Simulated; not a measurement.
# CW, a composed functional: a self-consistent calculation at fixed positions

Program: an electronic-structure code (development build), plane waves with its own PAW datasets. The cell is a known structure type with other elements put in, then strained and with its atoms displaced. It was generated, and needn't be a real material.

## Input

Lengths are in Å, energies in eV and positions fractional. Keys for the starting density, mixing and convergence are left out.

```yaml
crystal:
  lattice:
    - [-0.04617, 2.200951, 2.205311]
    - [2.196434, -0.048445, 2.207585]
    - [2.204611, 2.211403, -0.056621]
  atoms:
    - { symbol: C, position: [0.074995, 0.943355, 0.978357] }
    - { symbol: W, position: [0.484306, 0.457833, 0.520346] }
kpoints:
  mp_grid: { grid: [7, 7, 7], shift: [0.5, 0.0, 0.5] }
magnetization:
  spin_polarized: false
scf:
  occupations: { method: fermi_dirac }
  lower_state_search: "off"
hamiltonian:
  pseudopotentials: { kind: paw }
  xc: { exchange: r2scan, correlation: pbesol }
basis:
  ecutwfc: 500
```

## Result

- Free energy: -10661.5161 eV per cell, -5330.7581 eV per atom (its zero depends on the PAW datasets)
- Energy extrapolated to zero smearing: -10661.4978 eV per cell
- Valence electrons: 18
- k-points at the start of the run: 172
- Spin: not polarised

Electrons near each atom are the smooth valence density's integral over a sphere (radii in Å: C 1.06, W 1.40). The spheres may overlap, only waves up to 11 Å⁻¹ are summed, and the values aren't ionic charges.

| Atom | Electrons |
|---|---|
| C 1 | 4.14 |
| W 2 | 12.72 |

Long-wave Fourier components of the smooth valence density, as its integral over the cell times exp(-iG·r), in electrons:

| h k l | d, Å | Re | Im |
|---|---|---|---|
| 0 0 1 | 2.603 | -4.04 | 1.10 |
| 0 1 0 | 2.590 | -3.96 | -0.87 |
| 1 0 0 | 2.587 | -4.26 | -1.60 |
| 1 1 1 | 2.516 | -3.71 | -1.35 |
| 1 1 0 | 2.234 | 6.06 | 1.53 |
| 1 0 1 | 2.230 | 6.29 | -0.66 |
| 0 1 1 | 2.223 | 6.10 | 1.39 |
| 0 1 -1 | 1.599 | 2.64 | 0.97 |
| 1 0 -1 | 1.595 | 2.64 | 0.10 |
| 1 -1 0 | 1.588 | 2.54 | -0.84 |
| 1 1 2 | 1.560 | 2.58 | 0.31 |
| 2 1 1 | 1.557 | 2.43 | 0.39 |
| 1 2 1 | 1.556 | 2.28 | 1.17 |
| 1 1 -1 | 1.363 | -0.92 | -0.64 |

This state isn't known to be the ground state.
